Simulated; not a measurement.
# CsHgF3, PBE: a self-consistent calculation at fixed positions

Program: an electronic-structure code (development build), plane waves with its own PAW datasets. The cell is disordered. It was generated, and needn't be a real material.

## Input

Lengths are in Å, energies in eV and positions fractional. Keys for the starting density, mixing and convergence are left out.

```yaml
crystal:
  lattice:
    - [4.64697, -0.850934, -0.584627]
    - [-0.431105, 5.085438, -0.053429]
    - [-0.204387, 0.543837, 4.697677]
  atoms:
    - { symbol: Cs, position: [0.357965, 0.541797, 0.070835] }
    - { symbol: Hg, position: [0.556535, 0.122387, 0.643043] }
    - { symbol: F, position: [0.018672, 0.7812, 0.555463] }
    - { symbol: F, position: [0.964713, 0.006465, 0.88957] }
    - { symbol: F, position: [0.772022, 0.09672, 0.258033] }
kpoints:
  mp_grid: { grid: [4, 4, 4], shift: [0.0, 0.0, 0.0] }
magnetization:
  spin_polarized: false
scf:
  occupations: { method: tetrahedron }
  lower_state_search: "off"
hamiltonian:
  pseudopotentials: { kind: paw }
  xc: pbe
basis:
  ecutwfc: 420
```

## Result

- Free energy: -21907.1542 eV per cell, -4381.4308 eV per atom (its zero depends on the PAW datasets)
- Valence electrons: 50
- k-points at the start of the run: 36
- Spin: not polarised

Electrons near each atom are the smooth valence density's integral over a sphere (radii in Å: Cs 1.40, Hg 1.40, F 0.96). The spheres may overlap, only waves up to 11 Å⁻¹ are summed, and the values aren't ionic charges.

| Atom | Electrons |
|---|---|
| Cs 1 | 6.68 |
| Hg 2 | 18.31 |
| F 3 | 6.56 |
| F 4 | 6.58 |
| F 5 | 6.57 |

Long-wave Fourier components of the smooth valence density, as the integral over the cell of the density times exp(-iG·r), in electrons:

| h k l | d, Å | Re | Im |
|---|---|---|---|
| 0 1 0 | 4.920 | 19.4 | -7.46 |
| 0 0 1 | 4.643 | -6.52 | 10.0 |
| 1 0 0 | 4.536 | -4.65 | 8.33 |
| 1 -1 0 | 3.836 | -8.04 | -1.01 |
| 1 0 -1 | 3.547 | 4.57 | -0.17 |
| 0 1 1 | 3.488 | -3.59 | 10.2 |
| 0 1 -1 | 3.275 | -8.50 | -7.00 |
| 1 -1 -1 | 3.273 | 1.20 | 16.4 |
| 1 0 1 | 3.009 | 5.00 | -7.35 |
| 1 1 0 | 2.990 | 7.78 | 23.2 |
| 1 -1 1 | 2.718 | 21.0 | 7.54 |
| 1 1 -1 | 2.597 | 12.4 | -4.84 |
| 0 2 0 | 2.460 | 3.75 | -14.3 |
| 1 1 1 | 2.438 | 0.65 | -12.4 |

This state isn't known to be the ground state.
